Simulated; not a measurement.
# SrCd2Sb2, r2SCAN: a self-consistent calculation at fixed positions

Program: an electronic-structure code (development build), plane waves with its own PAW datasets. The cell matches entry 7221362 of the Crystallography Open Database, at 1.007 times its volume per atom.

## Input

Lengths are in Å, energies in eV and positions fractional. Keys for the starting density, mixing and convergence are left out.

```yaml
crystal:
  lattice:
    - [2.359878, 4.087425, 0.0]
    - [-2.359878, 4.087425, 0.0]
    - [0.0, 0.0, 7.839867]
  atoms:
    - { symbol: Sr, position: [0.0, 0.0, 0.0] }
    - { symbol: Cd, position: [0.3333, 0.3334, 0.6308] }
    - { symbol: Cd, position: [0.6667, 0.6666, 0.3692] }
    - { symbol: Sb, position: [0.3333, 0.3334, 0.2508] }
    - { symbol: Sb, position: [0.6667, 0.6666, 0.7492] }
kpoints:
  mp_grid: { grid: [5, 5, 3], shift: [0.0, 0.0, 0.5] }
magnetization:
  spin_polarized: false
scf:
  occupations: { method: methfessel_paxton, width: 0.1292 }
  lower_state_search: "off"
hamiltonian:
  pseudopotentials: { kind: paw }
  xc: r2scan
basis:
  ecutwfc: 500
```

## Result

- Free energy: -33092.9597 eV per cell, -6618.5919 eV per atom (its zero depends on the PAW datasets)
- Energy extrapolated to zero smearing: -33092.9598 eV per cell
- Valence electrons: 80
- k-points at the start of the run: 24
- Spin: not polarised

Electrons near each atom are the smooth valence density's integral over a sphere (radii in Å: Sr 1.40, Cd 1.40, Sb 1.40). The spheres may overlap, only waves up to 11 Å⁻¹ are summed, and the values aren't ionic charges.

| Atom | Electrons |
|---|---|
| Sr 1 | 8.00 |
| Cd 2 | 18.70 |
| Cd 3 | 18.70 |
| Sb 4 | 13.25 |
| Sb 5 | 13.25 |

Long-wave Fourier components of the smooth valence density, as its integral over the cell times exp(-iG·r), in electrons:

| h k l | d, Å | Re | Im |
|---|---|---|---|
| 0 0 1 | 7.840 | -17.0 | 0.00 |
| 0 1 0 | 4.087 | -20.8 | 0.00 |
| 1 1 0 | 4.087 | -20.8 | 0.00 |
| 1 0 0 | 4.087 | -20.8 | 0.00 |
| 0 0 2 | 3.920 | -17.9 | 0.00 |
| 0 1 1 | 3.624 | 17.0 | 0.00 |
| 0 1 -1 | 3.624 | 14.6 | 0.00 |
| 1 0 1 | 3.624 | 17.0 | 0.00 |
| 1 0 -1 | 3.624 | 14.6 | 0.00 |
| 1 1 1 | 3.624 | 14.6 | 0.00 |
| 1 1 -1 | 3.624 | 17.0 | 0.00 |
| 0 1 2 | 2.829 | -8.48 | 0.00 |
| 0 1 -2 | 2.829 | 35.9 | 0.00 |
| 1 0 2 | 2.829 | -8.50 | 0.00 |

This state isn't known to be the ground state.
